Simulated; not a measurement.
# Co4Sn4, r2SCAN: a self-consistent calculation at fixed positions

Program: an electronic-structure code (development build), plane waves with its own PAW datasets. The cell is a known structure type with other elements put in, at an estimated volume. It was generated, and needn't be a real material.

## Input

Lengths are in Å, energies in eV and positions fractional. Keys for the starting density, mixing and convergence are left out.

```yaml
crystal:
  lattice:
    - [4.912667, 0.0, 0.0]
    - [0.0, 4.912667, 0.0]
    - [0.0, 0.0, 4.912667]
  atoms:
    - { symbol: Co, position: [0.14, 0.14, 0.14] }
    - { symbol: Co, position: [0.36, 0.86, 0.64] }
    - { symbol: Co, position: [0.64, 0.36, 0.86] }
    - { symbol: Co, position: [0.86, 0.64, 0.36] }
    - { symbol: Sn, position: [0.843, 0.843, 0.843] }
    - { symbol: Sn, position: [0.657, 0.157, 0.343] }
    - { symbol: Sn, position: [0.343, 0.657, 0.157] }
    - { symbol: Sn, position: [0.157, 0.343, 0.657] }
kpoints:
  mp_grid: { grid: [4, 4, 4], shift: [0.5, 0.5, 0.5] }
magnetization:
  spin_polarized: false
scf:
  occupations: { method: fermi_dirac }
  lower_state_search: "off"
hamiltonian:
  pseudopotentials: { kind: paw }
  xc: r2scan
basis:
  ecutwfc: 500
```

## Result

- Free energy: -44678.6256 eV per cell, -5584.8282 eV per atom (its zero depends on the PAW datasets)
- Energy extrapolated to zero smearing: -44678.5606 eV per cell
- Valence electrons: 124
- k-points at the start of the run: 4
- Spin: not polarised

Electrons near each atom are the smooth valence density's integral over a sphere (radii in Å: Co 1.39, Sn 1.40). The spheres may overlap, only waves up to 11 Å⁻¹ are summed, and the values aren't ionic charges.

| Atom | Electrons |
|---|---|
| Co 1 | 16.85 |
| Co 2 | 16.85 |
| Co 3 | 16.85 |
| Co 4 | 16.85 |
| Sn 5 | 12.56 |
| Sn 6 | 12.56 |
| Sn 7 | 12.56 |
| Sn 8 | 12.56 |

Long-wave Fourier components of the smooth valence density, as its integral over the cell times exp(-iG·r), in electrons:

| h k l | d, Å | Re | Im |
|---|---|---|---|
| 0 1 1 | 3.474 | 0.00 | -9.86 |
| 0 1 -1 | 3.474 | 0.00 | -9.86 |
| 1 0 1 | 3.474 | 0.00 | -9.86 |
| 1 0 -1 | 3.474 | 0.00 | 9.86 |
| 1 1 0 | 3.474 | 0.00 | -9.86 |
| 1 -1 0 | 3.474 | 0.00 | -9.86 |
| 1 1 1 | 2.836 | 18.0 | 4.47 |
| 1 1 -1 | 2.836 | 18.0 | -4.47 |
| 1 -1 1 | 2.836 | 18.0 | -4.47 |
| 1 -1 -1 | 2.836 | 18.0 | 4.47 |
| 0 0 2 | 2.456 | -18.9 | 0.00 |
| 0 2 0 | 2.456 | -18.9 | 0.00 |
| 2 0 0 | 2.456 | -18.9 | 0.00 |
| 0 1 2 | 2.197 | 0.00 | -13.9 |

This state isn't known to be the ground state.
